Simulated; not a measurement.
# N4C4Na4S4, r2SCAN: a self-consistent calculation at fixed positions

Program: an electronic-structure code (development build), plane waves with its own PAW datasets. The cell is a slab in vacuum. It was generated, and needn't be a real material.

## Input

Lengths are in Å, energies in eV and positions fractional. Keys for the starting density, mixing and convergence are left out.

```yaml
crystal:
  lattice:
    - [5.512892, 0.0, 0.0]
    - [0.002539, -3.968337, 0.0]
    - [0.0, 0.0, 28.44638032]
  atoms:
    - { symbol: "N", position: [0.698212, 0.276813, 0.52442813] }
    - { symbol: "N", position: [0.794638, 0.264961, 0.29880779] }
    - { symbol: "N", position: [0.285929, 0.770726, 0.47018792] }
    - { symbol: "N", position: [0.206011, 0.755045, 0.70119221] }
    - { symbol: C, position: [0.887388, 0.242993, 0.55491502] }
    - { symbol: C, position: [0.613501, 0.266612, 0.32232677] }
    - { symbol: C, position: [0.118947, 0.738619, 0.44741322] }
    - { symbol: C, position: [0.370426, 0.760145, 0.67361219] }
    - { symbol: Na, position: [0.932409, 0.26435, 0.68051979] }
    - { symbol: Na, position: [0.560165, 0.266085, 0.44892466] }
    - { symbol: Na, position: [0.057806, 0.747979, 0.3182077] }
    - { symbol: Na, position: [0.415558, 0.744258, 0.5487036] }
    - { symbol: S, position: [0.135444, 0.253957, 0.58234619] }
    - { symbol: S, position: [0.360133, 0.26648, 0.35332815] }
    - { symbol: S, position: [0.87808, 0.708114, 0.41530878] }
    - { symbol: S, position: [0.619518, 0.785572, 0.64767032] }
kpoints:
  mp_grid: { grid: [3, 5, 1], shift: [0.0, 0.5, 0.0] }
magnetization:
  spin_polarized: false
scf:
  occupations: { method: gaussian, width: 0.0172 }
  lower_state_search: "off"
hamiltonian:
  pseudopotentials: { kind: paw }
  xc: r2scan
efield:
  axis: 3
  dipole_correction: true
basis:
  ecutwfc: 500
```

## Result

- Free energy: -12128.2243 eV per cell, -758.0140 eV per atom (its zero depends on the PAW datasets)
- Energy extrapolated to zero smearing: -12128.2243 eV per cell
- Valence electrons: 96
- k-points at the start of the run: 8
- Spin: not polarised

Electrons near each atom are the smooth valence density's integral over a sphere (radii in Å: N 1.02, C 1.06, Na 1.40, S 1.32). The spheres may overlap, only waves up to 11 Å⁻¹ are summed, and the values aren't ionic charges.

| Atom | Electrons |
|---|---|
| N 1 | 4.92 |
| N 2 | 5.25 |
| N 3 | 5.46 |
| N 4 | 5.25 |
| C 5 | 4.32 |
| C 6 | 4.71 |
| C 7 | 5.03 |
| C 8 | 4.88 |
| Na 9 | 8.23 |
| Na 10 | 8.34 |
| Na 11 | 8.25 |
| Na 12 | 8.34 |
| S 13 | 5.81 |
| S 14 | 5.68 |
| S 15 | 5.75 |
| S 16 | 5.86 |

Long-wave Fourier components of the smooth valence density, as its integral over the cell times exp(-iG·r), in electrons:

| h k l | d, Å | Re | Im |
|---|---|---|---|
| 0 0 1 | 28.446 | -65.9 | -0.38 |
| 0 0 2 | 14.223 | 8.13 | 0.38 |
| 0 0 3 | 9.482 | 19.4 | -0.24 |
| 0 0 4 | 7.112 | -1.52 | 0.45 |
| 0 0 5 | 5.689 | -23.3 | -0.82 |
| 1 0 0 | 5.513 | 0.61 | -1.75 |
| 1 0 1 | 5.412 | 9.00 | 1.40 |
| 1 0 -1 | 5.412 | 0.74 | 1.93 |
| 1 0 2 | 5.140 | -15.5 | -1.15 |
| 1 0 -2 | 5.140 | -12.0 | -1.52 |
| 1 0 3 | 4.766 | 11.0 | 0.94 |
| 1 0 -3 | 4.766 | 16.0 | 0.47 |
| 0 0 6 | 4.741 | 16.3 | 0.61 |
| 1 0 4 | 4.357 | -3.13 | -0.64 |

This state isn't known to be the ground state.
